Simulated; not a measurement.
# F6NaRb2Nd, PBE: a self-consistent calculation at fixed positions

Program: an electronic-structure code (development build), plane waves with its own PAW datasets. The cell is a known structure type with other elements put in, then strained and with its atoms displaced. It was generated, and needn't be a real material.

## Input

Lengths are in Å, energies in eV and positions fractional. Keys for the starting density, mixing and convergence are left out.

```yaml
crystal:
  lattice:
    - [-0.016928, 4.621656, 4.676932]
    - [4.720366, -0.007742, 4.667746]
    - [4.702293, 4.594397, 0.010331]
  atoms:
    - { symbol: F, position: [0.766813, 0.230326, 0.235203] }
    - { symbol: F, position: [0.229544, 0.767667, 0.234818] }
    - { symbol: F, position: [0.235471, 0.760303, 0.764248] }
    - { symbol: F, position: [0.767087, 0.238834, 0.767893] }
    - { symbol: F, position: [0.231444, 0.233041, 0.772201] }
    - { symbol: F, position: [0.768381, 0.765043, 0.232331] }
    - { symbol: Na, position: [0.492241, 0.500305, 0.504187] }
    - { symbol: Rb, position: [0.255544, 0.247696, 0.242018] }
    - { symbol: Rb, position: [0.744618, 0.747139, 0.755194] }
    - { symbol: Nd, position: [0.012276, 0.996336, 0.997457] }
kpoints:
  mp_grid: { grid: [4, 4, 4], shift: [0.5, 0.5, 0.5] }
magnetization:
  spin_polarized: false
scf:
  occupations: { method: fermi_dirac }
  lower_state_search: "off"
hamiltonian:
  pseudopotentials: { kind: paw }
  xc: pbe
basis:
  ecutwfc: 420
```

## Result

- Free energy: -20215.6279 eV per cell, -2021.5628 eV per atom (its zero depends on the PAW datasets)
- Energy extrapolated to zero smearing: -20215.3227 eV per cell
- Valence electrons: 83
- k-points at the start of the run: 32
- Spin: not polarised

Electrons near each atom are the smooth valence density's integral over a sphere (radii in Å: F 0.96, Na 1.40, Rb 1.40, Nd 1.40). The spheres may overlap, only waves up to 11 Å⁻¹ are summed, and the values aren't ionic charges.

| Atom | Electrons |
|---|---|
| F 1 | 6.70 |
| F 2 | 6.73 |
| F 3 | 6.70 |
| F 4 | 6.70 |
| F 5 | 6.72 |
| F 6 | 6.70 |
| Na 7 | 8.21 |
| Rb 8 | 7.43 |
| Rb 9 | 7.43 |
| Nd 10 | 11.89 |

Long-wave Fourier components of the smooth valence density, as its integral over the cell times exp(-iG·r), in electrons:

| h k l | d, Å | Re | Im |
|---|---|---|---|
| 1 0 0 | 5.408 | 6.60 | -1.12 |
| 0 1 0 | 5.394 | 6.41 | 0.27 |
| 1 1 1 | 5.382 | 6.68 | -0.53 |
| 0 0 1 | 5.366 | 7.44 | 0.34 |
| 0 1 1 | 4.720 | 18.2 | -1.04 |
| 1 1 0 | 4.667 | 18.3 | -0.28 |
| 1 0 1 | 4.612 | 18.3 | -0.80 |
| 1 2 1 | 3.319 | 12.4 | -0.65 |
| 1 0 -1 | 3.318 | 12.5 | -0.10 |
| 1 -1 0 | 3.311 | 12.4 | -0.55 |
| 2 1 1 | 3.287 | 12.5 | 0.22 |
| 1 1 2 | 3.286 | 12.4 | -0.14 |
| 0 1 -1 | 3.273 | 12.4 | 0.52 |
| 1 -1 -1 | 2.844 | -0.13 | -1.07 |

This state isn't known to be the ground state.
